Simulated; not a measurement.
# Bi2O9SrTa2, PBE: a self-consistent calculation at fixed positions

Program: an electronic-structure code (development build), plane waves with its own PAW datasets. The cell is strained, with displaced atoms. It was generated, and needn't be a real material.

## Input

Lengths are in Å, energies in eV and positions fractional. Keys for the starting density, mixing and convergence are left out.

```yaml
crystal:
  lattice:
    - [-1.89660009, 1.71952328, 12.23037044]
    - [2.11105444, -2.15407257, 12.33174016]
    - [1.879825, 2.13729749, -12.29824393]
  atoms:
    - { symbol: Bi, position: [0.18088437, 0.20004174, 0.97981742] }
    - { symbol: Bi, position: [0.81754015, 0.81395231, 0.02671328] }
    - { symbol: O, position: [0.50035829, 0.48687519, 0.98496114] }
    - { symbol: O, position: [0.32374562, 0.35445403, 0.98455008] }
    - { symbol: O, position: [0.63881508, 0.62791575, 0.96142437] }
    - { symbol: Sr, position: [0.98853845, 0.97387841, 0.95961136] }
    - { symbol: O, position: [0.75215398, 0.24298133, 0.50001821] }
    - { symbol: O, position: [0.26699494, 0.76090469, 0.52926569] }
    - { symbol: O, position: [0.58854517, 0.06521454, 0.50104463] }
    - { symbol: O, position: [0.06210205, 0.55246484, 0.46548323] }
    - { symbol: O, position: [0.44477595, 0.93141736, 0.52328778] }
    - { symbol: O, position: [0.94124273, 0.41687096, 0.51247694] }
    - { symbol: Ta, position: [0.44278961, 0.43857651, 0.05171298] }
    - { symbol: Ta, position: [0.58957158, 0.59565859, 0.01727904] }
kpoints:
  mp_grid: { grid: [5, 5, 6], shift: [0.5, 0.0, 0.5] }
magnetization:
  spin_polarized: false
scf:
  occupations: { method: fermi_dirac, width: 0.0849 }
  lower_state_search: "off"
hamiltonian:
  pseudopotentials: { kind: paw }
  xc: pbe
basis:
  ecutwfc: 420
```

## Result

- Free energy: -53317.0583 eV per cell, -3808.3613 eV per atom (its zero depends on the PAW datasets)
- Energy extrapolated to zero smearing: -53317.0579 eV per cell
- Valence electrons: 120
- k-points at the start of the run: 75
- Spin: not polarised

Electrons near each atom are the smooth valence density's integral over a sphere (radii in Å: Bi 1.40, O 0.95, Sr 1.40, Ta 1.40). The spheres may overlap, only waves up to 11 Å⁻¹ are summed, and the values aren't ionic charges.

| Atom | Electrons |
|---|---|
| Bi 1 | 12.59 |
| Bi 2 | 12.51 |
| O 3 | 5.78 |
| O 4 | 5.89 |
| O 5 | 5.87 |
| Sr 6 | 8.10 |
| O 7 | 5.66 |
| O 8 | 5.65 |
| O 9 | 5.81 |
| O 10 | 5.86 |
| O 11 | 5.79 |
| O 12 | 5.85 |
| Ta 13 | 12.68 |
| Ta 14 | 12.74 |

Long-wave Fourier components of the smooth valence density, as the integral over the cell of the density times exp(-iG·r), in electrons:

| h k l | d, Å | Re | Im |
|---|---|---|---|
| 1 1 -1 | 12.274 | 2.53 | -0.03 |
| 2 2 -2 | 6.137 | 4.92 | -0.47 |
| 3 3 -3 | 4.091 | -19.8 | -1.83 |
| 0 1 0 | 3.949 | -13.0 | 0.68 |
| 1 0 -1 | 3.928 | -13.0 | -1.38 |
| 0 1 -1 | 3.829 | -14.6 | -1.84 |
| 1 0 0 | 3.788 | -11.3 | 2.20 |
| 1 2 -1 | 3.611 | -6.23 | 1.82 |
| 2 1 -2 | 3.563 | -2.77 | -1.00 |
| 1 2 -2 | 3.536 | -3.39 | -0.91 |
| 2 1 -1 | 3.441 | -5.14 | 2.05 |
| 2 3 -2 | 3.123 | 28.9 | -1.02 |
| 2 3 -3 | 3.085 | 27.1 | 0.15 |
| 3 2 -3 | 3.071 | 26.1 | 1.11 |

This state isn't known to be the ground state.
